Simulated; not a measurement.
# Ba2, PBE: a self-consistent calculation at fixed positions

Program: an electronic-structure code (development build), plane waves with its own PAW datasets. The system is an isolated atom, molecule or cluster in a periodic box.

## Input

Lengths are in Å, energies in eV and positions fractional. Keys for the starting density, mixing and convergence are left out.

```yaml
crystal:
  lattice:
    - [13.10585, 0.0, 0.0]
    - [0.0, 8.139779, 0.0]
    - [0.0, 0.0, 11.189052]
  atoms:
    - { symbol: Ba, position: [0.457625, 0.781613, 0.639657] }
    - { symbol: Ba, position: [0.754045, 0.56764, 0.292957] }
kpoints:
  mp_grid: { grid: [1, 1, 1], shift: [0.0, 0.0, 0.0] }
magnetization:
  spin_polarized: false
scf:
  occupations: { method: fermi_dirac }
  lower_state_search: "off"
hamiltonian:
  pseudopotentials: { kind: paw }
  xc: pbe
basis:
  ecutwfc: 420
```

## Result

- Free energy: -11895.8097 eV per cell, -5947.9048 eV per atom (its zero depends on the PAW datasets)
- Energy extrapolated to zero smearing: -11895.7709 eV per cell
- Valence electrons: 20
- k-points at the start of the run: 1
- Spin: not polarised

Electrons near each atom are the smooth valence density's integral over a sphere (radii in Å: Ba 1.40). The spheres may overlap, only waves up to 11 Å⁻¹ are summed, and the values aren't ionic charges.

| Atom | Electrons |
|---|---|
| Ba 1 | 7.20 |
| Ba 2 | 7.20 |

Long-wave Fourier components of the smooth valence density, as its integral over the cell times exp(-iG·r), in electrons:

| h k l | d, Å | Re | Im |
|---|---|---|---|
| 1 0 0 | 13.106 | -8.65 | 6.78 |
| 0 0 1 | 11.189 | -8.14 | -1.75 |
| 1 0 1 | 8.510 | 14.8 | -7.19 |
| 1 0 -1 | 8.510 | -4.56 | 5.48 |
| 0 1 0 | 8.140 | -5.72 | 11.2 |
| 1 1 0 | 6.915 | -2.76 | -14.2 |
| 1 -1 0 | 6.915 | -0.35 | -0.16 |
| 0 1 1 | 6.582 | -1.68 | 2.05 |
| 0 1 -1 | 6.582 | 3.46 | -12.9 |
| 2 0 0 | 6.553 | -1.01 | 4.12 |
| 1 1 1 | 5.882 | -0.19 | 9.33 |
| 1 1 -1 | 5.882 | 1.21 | 2.84 |
| 1 -1 1 | 5.882 | -9.60 | -7.21 |
| 1 -1 -1 | 5.882 | 11.9 | 2.67 |

This state isn't known to be the ground state.
